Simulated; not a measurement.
# F12K2Y2RbCs3, a composed functional: a self-consistent calculation at fixed positions

Program: an electronic-structure code (development build), plane waves with its own PAW datasets. The cell is a crystal's, with a point defect. It was generated, and needn't be a real material.

## Input

Lengths are in Å, energies in eV and positions fractional. Keys for the starting density, mixing and convergence are left out.

```yaml
crystal:
  lattice:
    - [-4.698877, 9.094555, 4.570723]
    - [4.684411, -0.006, 4.568258]
    - [4.574925, 4.433559, 0.103486]
  atoms:
    - { symbol: F, position: [0.400152, 0.658307, 0.185747] }
    - { symbol: F, position: [0.905871, 0.138389, 0.18816] }
    - { symbol: F, position: [0.116418, 0.881181, 0.240645] }
    - { symbol: F, position: [0.624623, 0.381699, 0.214747] }
    - { symbol: F, position: [0.127883, 0.871833, 0.816208] }
    - { symbol: F, position: [0.615952, 0.384492, 0.767971] }
    - { symbol: F, position: [0.392259, 0.612347, 0.775119] }
    - { symbol: F, position: [0.886846, 0.11152, 0.792532] }
    - { symbol: F, position: [0.110152, 0.352102, 0.74391] }
    - { symbol: F, position: [0.619455, 0.859574, 0.766937] }
    - { symbol: F, position: [0.391555, 0.161203, 0.235677] }
    - { symbol: F, position: [0.888603, 0.672668, 0.212066] }
    - { symbol: K, position: [0.251368, 0.7899, 0.489831] }
    - { symbol: K, position: [0.741451, 0.25021, 0.481453] }
    - { symbol: "Y", position: [0.004926, 0.97866, 0.039732] }
    - { symbol: "Y", position: [0.498988, 0.491871, 0.005626] }
    - { symbol: Rb, position: [0.121239, 0.379215, 0.254356] }
    - { symbol: Cs, position: [0.631861, 0.866345, 0.262259] }
    - { symbol: Cs, position: [0.380982, 0.152262, 0.714132] }
    - { symbol: Cs, position: [0.881407, 0.631455, 0.74197] }
kpoints:
  mp_grid: { grid: [2, 4, 4], shift: [0.5, 0.0, 0.0] }
magnetization:
  spin_polarized: false
scf:
  occupations: { method: fermi_dirac }
  lower_state_search: "off"
hamiltonian:
  pseudopotentials: { kind: paw }
  xc: { exchange: r2scan, correlation: pbesol }
basis:
  ecutwfc: 500
```

## Result

- Free energy: -40967.2718 eV per cell, -2048.3636 eV per atom (its zero depends on the PAW datasets)
- Energy extrapolated to zero smearing: -40967.2718 eV per cell
- Valence electrons: 160
- k-points at the start of the run: 16
- Spin: not polarised

Electrons near each atom are the smooth valence density's integral over a sphere (radii in Å: F 0.96, K 1.40, Y 1.40, Rb 1.40, Cs 1.40). The spheres may overlap, only waves up to 11 Å⁻¹ are summed, and the values aren't ionic charges.

| Atom | Electrons |
|---|---|
| F 1 | 6.78 |
| F 2 | 6.83 |
| F 3 | 6.86 |
| F 4 | 6.81 |
| F 5 | 6.79 |
| F 6 | 6.77 |
| F 7 | 6.81 |
| F 8 | 6.77 |
| F 9 | 6.76 |
| F 10 | 6.78 |
| F 11 | 6.83 |
| F 12 | 6.83 |
| K 13 | 7.97 |
| K 14 | 7.99 |
| Y 15 | 9.88 |
| Y 16 | 9.51 |
| Rb 17 | 7.45 |
| Cs 18 | 6.70 |
| Cs 19 | 6.70 |
| Cs 20 | 6.70 |

Long-wave Fourier components of the smooth valence density, as its integral over the cell times exp(-iG·r), in electrons:

| h k l | d, Å | Re | Im |
|---|---|---|---|
| 1 0 0 | 10.592 | 0.09 | 0.16 |
| 0 1 1 | 5.564 | -0.35 | 0.16 |
| 0 1 0 | 5.465 | 1.32 | 0.86 |
| 1 0 1 | 5.351 | 1.95 | -1.96 |
| 2 0 0 | 5.296 | 15.1 | -2.80 |
| 1 -1 0 | 5.290 | 10.1 | -2.98 |
| 1 1 1 | 5.284 | 16.2 | -1.00 |
| 0 0 1 | 5.125 | 15.2 | -3.61 |
| 1 -1 -1 | 4.631 | 33.8 | 2.55 |
| 1 1 0 | 4.515 | 32.4 | -0.93 |
| 2 0 1 | 4.490 | 32.2 | 0.54 |
| 2 -1 0 | 4.233 | -1.31 | 1.62 |
| 2 1 1 | 4.183 | 5.03 | -3.55 |
| 1 0 -1 | 4.115 | 2.52 | 4.18 |

This state isn't known to be the ground state.
